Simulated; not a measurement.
# Ni4W, PBE: a self-consistent calculation at fixed positions

Program: an electronic-structure code (development build), plane waves with its own PAW datasets. The cell is strained, with displaced atoms. It was generated, and needn't be a real material.

## Input

Lengths are in Å, energies in eV and positions fractional. Keys for the starting density, mixing and convergence are left out.

```yaml
crystal:
  lattice:
    - [-0.015623, -0.003371, 3.648273]
    - [2.901228, -2.931518, 1.814258]
    - [2.905508, 2.920176, -1.839452]
  atoms:
    - { symbol: Ni, position: [0.411864, 0.811072, 0.653872] }
    - { symbol: Ni, position: [0.266942, 0.413018, 0.833102] }
    - { symbol: Ni, position: [0.623802, 0.225855, 0.423358] }
    - { symbol: Ni, position: [0.819444, 0.60975, 0.170259] }
    - { symbol: W, position: [0.024109, 0.006557, 0.980769] }
kpoints:
  mp_grid: { grid: [6, 4, 5], shift: [0.0, 0.0, 0.5] }
magnetization:
  spin_polarized: false
scf:
  occupations: { method: fermi_dirac, width: 0.082 }
  lower_state_search: "off"
hamiltonian:
  pseudopotentials: { kind: paw }
  xc: pbe
basis:
  ecutwfc: 420
```

## Result

- Free energy: -33743.5135 eV per cell, -6748.7027 eV per atom (its zero depends on the PAW datasets)
- Energy extrapolated to zero smearing: -33743.4591 eV per cell
- Valence electrons: 86
- k-points at the start of the run: 62
- Spin: not polarised

Electrons near each atom are the smooth valence density's integral over a sphere (radii in Å: Ni 1.38, W 1.40). The spheres may overlap, only waves up to 11 Å⁻¹ are summed, and the values aren't ionic charges.

| Atom | Electrons |
|---|---|
| Ni 1 | 18.09 |
| Ni 2 | 18.05 |
| Ni 3 | 17.82 |
| Ni 4 | 17.94 |
| W 5 | 12.64 |

Long-wave Fourier components of the smooth valence density, as the integral over the cell of the density times exp(-iG·r), in electrons:

| h k l | d, Å | Re | Im |
|---|---|---|---|
| 0 1 0 | 4.129 | -7.20 | 0.44 |
| 0 0 1 | 4.112 | 2.35 | 6.56 |
| 1 0 -1 | 3.101 | -8.66 | 4.16 |
| 1 1 -1 | 3.098 | -10.6 | -5.19 |
| 1 0 0 | 3.093 | -9.79 | 0.08 |
| 1 1 0 | 3.077 | -0.55 | 2.71 |
| 0 1 -1 | 2.924 | -5.58 | 1.84 |
| 0 1 1 | 2.903 | -11.2 | 8.27 |
| 1 -1 0 | 2.128 | -3.89 | -2.46 |
| 1 1 -2 | 2.127 | 44.5 | -3.19 |
| 1 -1 -1 | 2.127 | 46.8 | 0.23 |
| 1 0 -2 | 2.124 | -5.12 | 7.55 |
| 1 2 -1 | 2.124 | -3.49 | -2.99 |
| 1 0 1 | 2.116 | 44.4 | -13.4 |

This state isn't known to be the ground state. Spin polarisation was switched off, and a magnetic state may lie much lower.
